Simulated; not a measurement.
# Rb4Te6Si2B, a composed functional: a self-consistent calculation at fixed positions

Program: an electronic-structure code (development build), plane waves with its own PAW datasets. The cell is a crystal's, with a point defect. It was generated, and needn't be a real material.

## Input

Lengths are in Å, energies in eV and positions fractional. Keys for the starting density, mixing and convergence are left out.

```yaml
crystal:
  lattice:
    - [-0.027524, 7.164834, 0.015037]
    - [6.981254, -3.608943, 0.004007]
    - [-1.215867, 3.569872, -8.188332]
  atoms:
    - { symbol: Rb, position: [0.587968, 0.797768, 0.64655] }
    - { symbol: Rb, position: [0.402742, 0.203603, 0.367377] }
    - { symbol: Rb, position: [0.816253, 0.429263, 0.816677] }
    - { symbol: Rb, position: [0.202448, 0.582946, 0.186926] }
    - { symbol: Te, position: [0.127298, 0.835453, 0.604295] }
    - { symbol: Te, position: [0.898501, 0.172538, 0.41046] }
    - { symbol: Te, position: [0.293107, 0.354302, 0.774359] }
    - { symbol: Te, position: [0.708691, 0.634428, 0.208992] }
    - { symbol: Te, position: [0.234206, 0.998526, 0.008784] }
    - { symbol: Te, position: [0.761328, 0.999744, 0.00109] }
    - { symbol: Si, position: [0.118924, 0.039395, 0.821266] }
    - { symbol: Si, position: [0.893852, 0.957529, 0.172955] }
    - { symbol: B, position: [0.628941, 0.876129, 0.344762] }
kpoints:
  mp_grid: { grid: [3, 3, 3], shift: [0.0, 0.0, 0.5] }
magnetization:
  spin_polarized: false
scf:
  occupations: { method: fermi_dirac, width: 0.0778 }
  lower_state_search: "off"
hamiltonian:
  pseudopotentials: { kind: paw }
  xc:
    exchange: { pbe: { weight: 1.0, kappa: 1.23, mu: 0.1144 } }
    correlation: { pbe: { weight: 1.0, beta: 0.0854 } }
basis:
  ecutwfc: 420
```

## Result

- Free energy: -55452.9565 eV per cell, -4265.6120 eV per atom (its zero depends on the PAW datasets)
- Energy extrapolated to zero smearing: -55452.8991 eV per cell
- Valence electrons: 143
- k-points at the start of the run: 14
- Spin: not polarised

Electrons near each atom are the smooth valence density's integral over a sphere (radii in Å: Rb 1.40, Te 1.40, Si 1.40, B 1.15). The spheres may overlap, only waves up to 11 Å⁻¹ are summed, and the values aren't ionic charges.

| Atom | Electrons |
|---|---|
| Rb 1 | 7.51 |
| Rb 2 | 7.50 |
| Rb 3 | 7.48 |
| Rb 4 | 7.47 |
| Te 5 | 14.44 |
| Te 6 | 14.34 |
| Te 7 | 14.35 |
| Te 8 | 14.43 |
| Te 9 | 14.54 |
| Te 10 | 14.46 |
| Si 11 | 4.44 |
| Si 12 | 4.74 |
| B 13 | 2.89 |

Long-wave Fourier components of the smooth valence density, as its integral over the cell times exp(-iG·r), in electrons:

| h k l | d, Å | Re | Im |
|---|---|---|---|
| 0 0 1 | 8.194 | 8.88 | -1.24 |
| 0 1 0 | 6.892 | 23.3 | 1.55 |
| 1 -1 1 | 6.077 | 13.7 | -3.54 |
| 1 0 0 | 6.056 | 11.5 | -0.71 |
| 1 -1 0 | 5.819 | 20.2 | 1.93 |
| 1 0 1 | 5.773 | 18.7 | 3.02 |
| 0 1 -1 | 5.703 | 1.16 | 2.61 |
| 0 1 1 | 4.930 | 11.2 | 0.62 |
| 1 0 -1 | 4.291 | -24.0 | 0.59 |
| 1 -1 2 | 4.287 | -27.5 | 0.14 |
| 0 0 2 | 4.097 | -2.76 | -2.42 |
| 1 -1 -1 | 4.023 | 1.46 | -1.62 |
| 1 0 2 | 3.999 | 4.03 | 1.34 |
| 1 -2 1 | 3.885 | 6.21 | -3.45 |

This state isn't known to be the ground state.
